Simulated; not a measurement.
# H2SLuSi2Ru2, r2SCAN: a self-consistent calculation at fixed positions

Program: an electronic-structure code (development build), plane waves with its own PAW datasets. The cell is a stack of two films. It was generated, and needn't be a real material.

## Input

Lengths are in Å, energies in eV and positions fractional. Keys for the starting density, mixing and convergence are left out.

```yaml
crystal:
  lattice:
    - [4.210625, -0.020514, 0.002783]
    - [-0.020514, 4.073319, 0.04942]
    - [0.00557, 0.098913, 8.041578]
  atoms:
    - { symbol: H, position: [0.307553, 0.094914, 0.092682] }
    - { symbol: H, position: [0.790321, 0.639716, 0.061528] }
    - { symbol: S, position: [0.809528, 0.103302, 0.279079] }
    - { symbol: Lu, position: [0.238725, 0.598276, 0.7554] }
    - { symbol: Si, position: [0.743949, 0.105554, 0.906282] }
    - { symbol: Si, position: [0.772002, 0.117575, 0.61259] }
    - { symbol: Ru, position: [0.727432, 0.654471, 0.469963] }
    - { symbol: Ru, position: [0.218727, 0.12555, 0.452251] }
kpoints:
  mp_grid: { grid: [4, 5, 3], shift: [0.5, 0.0, 0.0] }
magnetization:
  spin_polarized: false
scf:
  occupations: { method: fermi_dirac }
  lower_state_search: "off"
hamiltonian:
  pseudopotentials: { kind: paw }
  xc: r2scan
basis:
  ecutwfc: 500
```

## Result

- Free energy: -28738.1818 eV per cell, -3592.2727 eV per atom (its zero depends on the PAW datasets)
- Energy extrapolated to zero smearing: -28738.0922 eV per cell
- Valence electrons: 73
- k-points at the start of the run: 30
- Spin: not polarised

Electrons near each atom are the smooth valence density's integral over a sphere (radii in Å: H 0.66, S 1.32, Lu 1.40, Si 1.40, Ru 1.40). The spheres may overlap, only waves up to 11 Å⁻¹ are summed, and the values aren't ionic charges.

| Atom | Electrons |
|---|---|
| H 1 | 0.46 |
| H 2 | 0.48 |
| S 3 | 5.42 |
| Lu 4 | 22.72 |
| Si 5 | 3.05 |
| Si 6 | 4.10 |
| Ru 7 | 15.30 |
| Ru 8 | 15.28 |

Long-wave Fourier components of the smooth valence density, as its integral over the cell times exp(-iG·r), in electrons:

| h k l | d, Å | Re | Im |
|---|---|---|---|
| 0 0 1 | 8.040 | -27.1 | 14.1 |
| 1 0 0 | 4.210 | 3.70 | -12.2 |
| 0 1 0 | 4.072 | -8.31 | 8.25 |
| 0 0 2 | 4.020 | -0.27 | 12.1 |
| 1 0 1 | 3.732 | 17.7 | -1.44 |
| 1 0 -1 | 3.728 | -19.8 | -1.35 |
| 0 1 1 | 3.669 | -14.4 | -18.5 |
| 0 1 -1 | 3.598 | 10.1 | 17.0 |
| 1 -1 0 | 2.942 | 4.38 | 6.54 |
| 1 1 0 | 2.913 | -1.12 | 2.22 |
| 1 0 2 | 2.910 | 0.39 | 17.3 |
| 1 0 -2 | 2.905 | -3.65 | 15.4 |
| 0 1 2 | 2.896 | 13.5 | -5.28 |
| 0 1 -2 | 2.826 | 11.8 | -7.98 |

This state isn't known to be the ground state.
